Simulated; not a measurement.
# PrCl2, a composed functional: a self-consistent calculation at fixed positions

Program: an electronic-structure code (development build), plane waves with its own PAW datasets. The system is an isolated atom, molecule or cluster in a periodic box.

## Input

Lengths are in Å, energies in eV and positions fractional. Keys for the starting density, mixing and convergence are left out.

```yaml
crystal:
  lattice:
    - [16.569007, 0.0, 0.0]
    - [0.0, 16.569007, 0.0]
    - [0.0, 0.0, 16.569007]
  atoms:
    - { symbol: Pr, position: [0.5, 0.5, 0.5] }
    - { symbol: Cl, position: [0.5, 0.5, 0.675805654] }
    - { symbol: Cl, position: [0.5, 0.5, 0.324194346] }
kpoints:
  mp_grid: { grid: [1, 1, 1], shift: [0.0, 0.0, 0.0] }
magnetization:
  spin_polarized: false
scf:
  occupations: { method: gaussian, width: 0.0149 }
  lower_state_search: "off"
hamiltonian:
  pseudopotentials: { kind: paw }
  xc: { exchange: { slater: 0.28, rpw86: 0.72 }, correlation: lyp }
total_charge: 1
basis:
  ecutwfc: 420
```

## Result

- Free energy: -9050.4513 eV per cell, -3016.8171 eV per atom (its zero depends on the PAW datasets)
- Energy extrapolated to zero smearing: -9050.4402 eV per cell
- Valence electrons: 26
- k-points at the start of the run: 1
- Spin: not polarised

Electrons near each atom are the smooth valence density's integral over a sphere (radii in Å: Pr 1.40, Cl 1.28). The spheres may overlap, only waves up to 11 Å⁻¹ are summed, and the values aren't ionic charges.

| Atom | Electrons |
|---|---|
| Pr 1 | 10.15 |
| Cl 2 | 6.01 |
| Cl 3 | 6.01 |

Long-wave Fourier components of the smooth valence density, as its integral over the cell times exp(-iG·r), in electrons:

| h k l | d, Å | Re | Im |
|---|---|---|---|
| 0 0 1 | 16.569 | -17.6 | 0.00 |
| 0 1 0 | 16.569 | -25.4 | 0.00 |
| 1 0 0 | 16.569 | -25.4 | 0.00 |
| 0 1 1 | 11.716 | 17.2 | 0.00 |
| 0 1 -1 | 11.716 | 17.2 | 0.00 |
| 1 0 1 | 11.716 | 17.2 | 0.00 |
| 1 0 -1 | 11.716 | 17.2 | 0.00 |
| 1 1 0 | 11.716 | 24.8 | 0.00 |
| 1 -1 0 | 11.716 | 24.8 | 0.00 |
| 1 1 1 | 9.566 | -16.8 | 0.00 |
| 1 1 -1 | 9.566 | -16.8 | 0.00 |
| 1 -1 1 | 9.566 | -16.8 | 0.00 |
| 1 -1 -1 | 9.566 | -16.8 | 0.00 |
| 0 0 2 | 8.284 | 2.51 | 0.00 |

A later search on this cell and these settings reached a state 5.9 meV per atom lower, so the state above isn't the ground state.
